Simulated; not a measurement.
# B6Mo2O6N2, PBE: a self-consistent calculation at fixed positions

Program: an electronic-structure code (development build), plane waves with its own PAW datasets. The cell is disordered. It was generated, and needn't be a real material.

## Input

Lengths are in Å, energies in eV and positions fractional. Keys for the starting density, mixing and convergence are left out.

```yaml
crystal:
  lattice:
    - [4.855467, -0.173835, 0.022378]
    - [-0.207537, 6.276284, 0.559897]
    - [0.857449, -0.222602, 5.092045]
  atoms:
    - { symbol: B, position: [0.910934, 0.05651, 0.281145] }
    - { symbol: B, position: [0.68662, 0.060645, 0.657412] }
    - { symbol: B, position: [0.099945, 0.284838, 0.478405] }
    - { symbol: B, position: [0.936311, 0.942551, 0.906853] }
    - { symbol: Mo, position: [0.430311, 0.052139, 0.188079] }
    - { symbol: Mo, position: [0.085084, 0.375799, 0.957715] }
    - { symbol: O, position: [0.345891, 0.822246, 0.838718] }
    - { symbol: O, position: [0.48086, 0.71927, 0.431156] }
    - { symbol: O, position: [0.014227, 0.803471, 0.453722] }
    - { symbol: O, position: [0.522216, 0.469728, 0.634811] }
    - { symbol: B, position: [0.462252, 0.447181, 0.269832] }
    - { symbol: B, position: [0.819953, 0.682598, 0.171174] }
    - { symbol: "N", position: [0.280062, 0.0847, 0.690939] }
    - { symbol: "N", position: [0.241753, 0.683418, 0.183373] }
    - { symbol: O, position: [0.691008, 0.750731, 0.690106] }
    - { symbol: O, position: [0.901573, 0.532101, 0.588006] }
kpoints:
  mp_grid: { grid: [4, 3, 4], shift: [0.0, 0.0, 0.0] }
magnetization:
  spin_polarized: false
scf:
  occupations: { method: fermi_dirac }
  lower_state_search: "off"
hamiltonian:
  pseudopotentials: { kind: paw }
  xc: pbe
basis:
  ecutwfc: 420
```

## Result

- Free energy: -14981.9968 eV per cell, -936.3748 eV per atom (its zero depends on the PAW datasets)
- Energy extrapolated to zero smearing: -14981.8399 eV per cell
- Valence electrons: 92
- k-points at the start of the run: 26
- Spin: not polarised

Electrons near each atom are the smooth valence density's integral over a sphere (radii in Å: B 1.15, Mo 1.40, O 0.95, N 1.02). The spheres may overlap, only waves up to 11 Å⁻¹ are summed, and the values aren't ionic charges.

| Atom | Electrons |
|---|---|
| B 1 | 2.67 |
| B 2 | 2.39 |
| B 3 | 2.51 |
| B 4 | 2.45 |
| Mo 5 | 12.28 |
| Mo 6 | 12.19 |
| O 7 | 5.42 |
| O 8 | 5.46 |
| O 9 | 5.47 |
| O 10 | 5.40 |
| B 11 | 2.45 |
| B 12 | 2.37 |
| N 13 | 4.57 |
| N 14 | 4.54 |
| O 15 | 5.43 |
| O 16 | 5.43 |

Long-wave Fourier components of the smooth valence density, as its integral over the cell times exp(-iG·r), in electrons:

| h k l | d, Å | Re | Im |
|---|---|---|---|
| 0 1 0 | 6.282 | 0.19 | 8.91 |
| 0 0 1 | 5.085 | -3.32 | 1.79 |
| 1 0 0 | 4.772 | -3.36 | -11.0 |
| 0 1 1 | 4.056 | 2.41 | -17.7 |
| 1 -1 0 | 3.947 | -3.75 | 0.65 |
| 0 1 -1 | 3.856 | 3.90 | -3.26 |
| 1 0 1 | 3.830 | -1.27 | -6.70 |
| 1 1 0 | 3.668 | -13.8 | -9.11 |
| 1 -1 1 | 3.303 | -12.6 | 15.5 |
| 1 1 1 | 3.239 | -0.05 | -1.88 |
| 1 0 -1 | 3.211 | 8.44 | -12.6 |
| 0 2 0 | 3.141 | 1.19 | 1.68 |
| 1 -1 -1 | 2.961 | -7.38 | 1.14 |
| 1 1 -1 | 2.766 | -13.6 | 1.78 |

This state isn't known to be the ground state.
